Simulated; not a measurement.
# Bi4MnS7, PBEsol: a self-consistent calculation at fixed positions

Program: an electronic-structure code (development build), plane waves with its own PAW datasets. The cell is strained, with displaced atoms. It was generated, and needn't be a real material.

## Input

Lengths are in Å, energies in eV and positions fractional. Keys for the starting density, mixing and convergence are left out.

```yaml
crystal:
  lattice:
    - [-0.043691, 3.815551, -0.022566]
    - [6.25045, -1.978848, -0.02309]
    - [2.967052, 0.031869, -11.148391]
  atoms:
    - { symbol: Bi, position: [0.21994, 0.263659, 0.080376] }
    - { symbol: Bi, position: [0.88837, 0.763153, 0.95707] }
    - { symbol: Bi, position: [0.311334, 0.628049, 0.334189] }
    - { symbol: Bi, position: [0.670131, 0.304872, 0.662413] }
    - { symbol: Mn, position: [0.033266, 0.05502, 0.494248] }
    - { symbol: S, position: [0.880956, 0.95455, 0.280309] }
    - { symbol: S, position: [0.05905, 0.083129, 0.69382] }
    - { symbol: S, position: [0.182753, 0.542294, 0.847692] }
    - { symbol: S, position: [0.738922, 0.442615, 0.119135] }
    - { symbol: S, position: [0.306887, 0.692289, 0.534242] }
    - { symbol: S, position: [0.694301, 0.300057, 0.444253] }
    - { symbol: S, position: [0.499202, 0.00255, 0.998966] }
kpoints:
  mp_grid: { grid: [5, 3, 2], shift: [0.5, 0.0, 0.5] }
magnetization:
  spin_polarized: false
scf:
  occupations: { method: fermi_dirac }
  lower_state_search: "off"
hamiltonian:
  pseudopotentials: { kind: paw }
  xc: pbesol
basis:
  ecutwfc: 420
```

## Result

- Free energy: -59027.1291 eV per cell, -4918.9274 eV per atom (its zero depends on the PAW datasets)
- Energy extrapolated to zero smearing: -59027.0210 eV per cell
- Valence electrons: 117
- k-points at the start of the run: 15
- Spin: not polarised

Electrons near each atom are the smooth valence density's integral over a sphere (radii in Å: Bi 1.40, Mn 1.40, S 1.32). The spheres may overlap, only waves up to 11 Å⁻¹ are summed, and the values aren't ionic charges.

| Atom | Electrons |
|---|---|
| Bi 1 | 13.24 |
| Bi 2 | 12.98 |
| Bi 3 | 12.84 |
| Bi 4 | 13.00 |
| Mn 5 | 14.29 |
| S 6 | 5.32 |
| S 7 | 5.64 |
| S 8 | 5.21 |
| S 9 | 5.97 |
| S 10 | 5.25 |
| S 11 | 5.43 |
| S 12 | 5.44 |

Long-wave Fourier components of the smooth valence density, as its integral over the cell times exp(-iG·r), in electrons:

| h k l | d, Å | Re | Im |
|---|---|---|---|
| 0 0 1 | 11.131 | -3.84 | -3.87 |
| 0 1 0 | 6.009 | 1.13 | -8.85 |
| 0 1 1 | 5.986 | 0.45 | 9.85 |
| 0 0 2 | 5.566 | 22.0 | -3.59 |
| 0 1 -1 | 4.788 | -12.7 | 4.10 |
| 0 1 2 | 4.753 | -17.2 | -1.71 |
| 0 0 3 | 3.710 | 12.8 | -4.59 |
| 1 -1 0 | 3.663 | 11.6 | 0.61 |
| 0 1 -2 | 3.635 | 39.0 | 1.83 |
| 1 0 0 | 3.610 | 13.2 | -4.60 |
| 0 1 3 | 3.609 | -28.5 | 8.76 |
| 1 -1 -1 | 3.552 | -5.92 | -2.41 |
| 1 0 1 | 3.528 | -11.2 | 2.85 |
| 1 -1 1 | 3.410 | 16.6 | -12.9 |

This state isn't known to be the ground state.
